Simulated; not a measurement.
# La2Ni2Mg3, a composed functional +U: a self-consistent calculation at fixed positions

Program: an electronic-structure code (development build), plane waves with its own PAW datasets. The cell is a known structure type with other elements put in, then strained and with its atoms displaced. It was generated, and needn't be a real material.

## Input

Lengths are in Å, energies in eV and positions fractional. Keys for the starting density, mixing and convergence are left out.

```yaml
crystal:
  lattice:
    - [4.134576, -0.018832, -0.018657]
    - [2.117465, -11.136441, 0.050664]
    - [0.017154, 0.020702, -3.830626]
  atoms:
    - { symbol: La, position: [0.183576, 0.649621, 0.98823] }
    - { symbol: La, position: [0.82061, 0.348262, 0.032102] }
    - { symbol: Ni, position: [0.29318, 0.426293, 0.479689] }
    - { symbol: Ni, position: [0.719131, 0.57513, 0.517285] }
    - { symbol: Mg, position: [0.413078, 0.156454, 0.527271] }
    - { symbol: Mg, position: [0.58862, 0.845392, 0.485742] }
    - { symbol: Mg, position: [0.01207, 0.984189, 0.994509] }
kpoints:
  mp_grid: { grid: [5, 2, 5], shift: [0.5, 0.0, 0.0] }
magnetization:
  spin_polarized: false
scf:
  occupations: { method: fermi_dirac }
  lower_state_search: "off"
hamiltonian:
  pseudopotentials: { kind: paw }
  xc: { exchange: r2scan, correlation: pbe }
  hubbard:
    projectors: all-electron-ortho-atomic
    sites: [{ species: Ni, l: d, u_eff: 1.58 }]
basis:
  ecutwfc: 500
```

## Result

- Free energy: -29995.8758 eV per cell, -4285.1251 eV per atom (its zero depends on the PAW datasets)
- Energy extrapolated to zero smearing: -29995.8027 eV per cell
- Valence electrons: 88
- k-points at the start of the run: 26
- Spin: not polarised

Electrons near each atom are the smooth valence density's integral over a sphere (radii in Å: La 1.40, Ni 1.38, Mg 1.40). The spheres may overlap, only waves up to 11 Å⁻¹ are summed, and the values aren't ionic charges.

| Atom | Electrons |
|---|---|
| La 1 | 8.22 |
| La 2 | 8.23 |
| Ni 3 | 17.60 |
| Ni 4 | 17.59 |
| Mg 5 | 8.74 |
| Mg 6 | 8.78 |
| Mg 7 | 8.70 |

Eigenvalues of the Hubbard occupation matrices (for one spin):

- Ni 3 3d: 0.86 0.88 0.90 0.92 0.92
- Ni 4 3d: 0.86 0.88 0.91 0.91 0.92

Long-wave Fourier components of the smooth valence density, as its integral over the cell times exp(-iG·r), in electrons:

| h k l | d, Å | Re | Im |
|---|---|---|---|
| 0 1 0 | 11.126 | -22.9 | 0.96 |
| 0 2 0 | 5.563 | 16.6 | 1.57 |
| 1 1 0 | 4.071 | -7.81 | 0.63 |
| 1 0 0 | 4.058 | -7.75 | -0.33 |
| 0 0 1 | 3.830 | -26.7 | -0.10 |
| 0 3 0 | 3.709 | -2.36 | 2.79 |
| 0 1 -1 | 3.634 | 20.6 | -0.61 |
| 1 2 0 | 3.625 | 13.8 | 0.06 |
| 0 1 1 | 3.610 | 18.3 | 1.89 |
| 1 -1 0 | 3.597 | 15.8 | -1.78 |
| 0 2 -1 | 3.171 | -12.3 | 1.36 |
| 0 2 1 | 3.139 | -1.21 | 1.35 |
| 1 3 0 | 3.043 | -2.67 | 2.68 |
| 1 -2 0 | 3.015 | -1.19 | -1.23 |

This state isn't known to be the ground state.
